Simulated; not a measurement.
# Gd3Pd7P4, a composed functional: a self-consistent calculation at fixed positions

Program: an electronic-structure code (development build), plane waves with its own PAW datasets. The cell is a slab in vacuum. It was generated, and needn't be a real material.

## Input

Lengths are in Å, energies in eV and positions fractional. Keys for the starting density, mixing and convergence are left out.

```yaml
crystal:
  lattice:
    - [4.078533, 0.0, 0.0]
    - [-2.207316, 7.670644, 0.0]
    - [0.0, 0.0, 16.943759]
  atoms:
    - { symbol: Gd, position: [0.805484, 0.528027, 0.215054] }
    - { symbol: Gd, position: [0.538334, 0.06022, 0.3824] }
    - { symbol: Gd, position: [0.035929, 0.938986, 0.07654] }
    - { symbol: Pd, position: [0.618381, 0.154355, 0.196269] }
    - { symbol: Pd, position: [0.7378, 0.445235, 0.40037] }
    - { symbol: Pd, position: [0.439118, 0.803595, 0.236565] }
    - { symbol: Pd, position: [0.933446, 0.780806, 0.355698] }
    - { symbol: Pd, position: [0.241249, 0.345463, 0.113311] }
    - { symbol: Pd, position: [0.859148, 0.547604, 0.036446] }
    - { symbol: Pd, position: [0.191247, 0.290666, 0.297914] }
    - { symbol: P, position: [0.422268, 0.674676, 0.109494] }
    - { symbol: P, position: [0.692129, 0.223078, 0.047862] }
    - { symbol: P, position: [0.312939, 0.580946, 0.345087] }
    - { symbol: P, position: [0.048976, 0.002767, 0.243908] }
kpoints:
  mp_grid: { grid: [5, 3, 1], shift: [0.0, 0.5, 0.0] }
magnetization:
  spin_polarized: false
scf:
  occupations: { method: fermi_dirac }
  lower_state_search: "off"
hamiltonian:
  pseudopotentials: { kind: paw }
  xc:
    exchange: { pbe: { weight: 1.0, kappa: 0.464, mu: 0.1121 } }
    correlation: { pbe: { weight: 1.0, beta: 0.0767 } }
basis:
  ecutwfc: 420
```

## Result

- Free energy: -78671.6180 eV per cell, -5619.4013 eV per atom (its zero depends on the PAW datasets)
- Energy extrapolated to zero smearing: -78670.2347 eV per cell
- Valence electrons: 200
- k-points at the start of the run: 8
- Spin: not polarised

Electrons near each atom are the smooth valence density's integral over a sphere (radii in Å: Gd 1.40, Pd 1.40, P 1.39). The spheres may overlap, only waves up to 11 Å⁻¹ are summed, and the values aren't ionic charges.

| Atom | Electrons |
|---|---|
| Gd 1 | 15.95 |
| Gd 2 | 15.84 |
| Gd 3 | 15.83 |
| Pd 4 | 17.42 |
| Pd 5 | 17.26 |
| Pd 6 | 17.52 |
| Pd 7 | 17.38 |
| Pd 8 | 17.37 |
| Pd 9 | 17.23 |
| Pd 10 | 17.44 |
| P 11 | 4.67 |
| P 12 | 4.47 |
| P 13 | 4.75 |
| P 14 | 4.80 |

Long-wave Fourier components of the smooth valence density, as its integral over the cell times exp(-iG·r), in electrons:

| h k l | d, Å | Re | Im |
|---|---|---|---|
| 0 0 1 | 16.944 | 19.8 | -142 |
| 0 0 2 | 8.472 | -30.6 | -2.76 |
| 0 1 0 | 7.671 | -14.0 | -7.81 |
| 0 1 1 | 6.988 | -13.4 | 2.76 |
| 0 1 -1 | 6.988 | -0.14 | -5.98 |
| 0 1 2 | 5.686 | -15.9 | 4.59 |
| 0 1 -2 | 5.686 | -1.99 | -0.01 |
| 0 0 3 | 5.648 | 23.6 | -29.9 |
| 0 1 3 | 4.548 | -8.37 | 17.1 |
| 0 1 -3 | 4.548 | 1.29 | 5.49 |
| 0 0 4 | 4.236 | -17.8 | -13.8 |
| 1 -1 0 | 3.962 | -6.10 | -31.1 |
| 1 0 0 | 3.920 | 5.56 | 17.6 |
| 1 -1 1 | 3.858 | -4.43 | 6.56 |

This state isn't known to be the ground state.
